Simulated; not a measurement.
# LaCdVZn3, r2SCAN: a self-consistent calculation at fixed positions

Program: an electronic-structure code (development build), plane waves with its own PAW datasets. The cell is a stack of two films. It was generated, and needn't be a real material.

## Input

Lengths are in Å, energies in eV and positions fractional. Keys for the starting density, mixing and convergence are left out.

```yaml
crystal:
  lattice:
    - [3.80199, 0.033733, -0.006164]
    - [-0.033733, -3.732268, 0.06399]
    - [-0.013458, -0.139711, 8.405817]
  atoms:
    - { symbol: La, position: [0.951862, 0.940428, 0.115693] }
    - { symbol: Cd, position: [0.451529, 0.424657, 0.350029] }
    - { symbol: V, position: [0.002549, 0.877319, 0.602237] }
    - { symbol: Zn, position: [0.512294, 0.883193, 0.83283] }
    - { symbol: Zn, position: [0.006003, 0.373613, 0.822529] }
    - { symbol: Zn, position: [0.510222, 0.389083, 0.609919] }
kpoints:
  mp_grid: { grid: [5, 5, 2], shift: [0.0, 0.0, 0.0] }
magnetization:
  spin_polarized: true
scf:
  occupations: { method: methfessel_paxton, width: 0.0208 }
hamiltonian:
  pseudopotentials: { kind: paw }
  xc: r2scan
basis:
  ecutwfc: 500
```

## Result

- Free energy: -27425.7786 eV per cell, -4570.9631 eV per atom (its zero depends on the PAW datasets)
- Energy extrapolated to zero smearing: -27425.7786 eV per cell
- Valence electrons: 80
- k-points at the start of the run: 26
- Spin: collinear
- Total spin moment of the cell: about 3.6 μB

Electrons near each atom are the smooth valence density's integral over a sphere (radii in Å: La 1.40, Cd 1.40, V 1.40, Zn 1.40). The spheres may overlap, only waves up to 11 Å⁻¹ are summed, and the values aren't ionic charges. The spin moments are the program's own, from other spheres that don't overlap.

| Atom | Electrons | Spin moment, μB |
|---|---|---|
| La 1 | 8.25 | 0.21 |
| Cd 2 | 18.95 | 0.01 |
| V 3 | 12.01 | 2.31 |
| Zn 4 | 11.51 | 0.05 |
| Zn 5 | 11.56 | 0.04 |
| Zn 6 | 11.85 | 0.00 |

Long-wave Fourier components of the smooth valence density, as its integral over the cell times exp(-iG·r), in electrons:

| h k l | d, Å | Re | Im |
|---|---|---|---|
| 0 0 1 | 8.402 | -11.8 | 13.1 |
| 0 0 2 | 4.201 | -10.5 | 6.00 |
| 1 0 0 | 3.801 | -9.21 | -2.15 |
| 0 1 0 | 3.730 | -8.52 | -4.75 |
| 1 0 -1 | 3.467 | 14.1 | -4.76 |
| 1 0 1 | 3.460 | 7.69 | 11.8 |
| 0 1 1 | 3.453 | 7.95 | 12.1 |
| 0 1 -1 | 3.368 | 15.3 | -2.41 |
| 0 1 2 | 2.837 | 11.8 | -9.51 |
| 1 0 -2 | 2.823 | -0.84 | 16.5 |
| 1 0 2 | 2.815 | 8.70 | -13.9 |
| 0 0 3 | 2.801 | 0.87 | 6.04 |
| 0 1 -2 | 2.744 | -2.08 | 15.5 |
| 1 -1 0 | 2.687 | 15.8 | -1.60 |

This state isn't known to be the ground state.
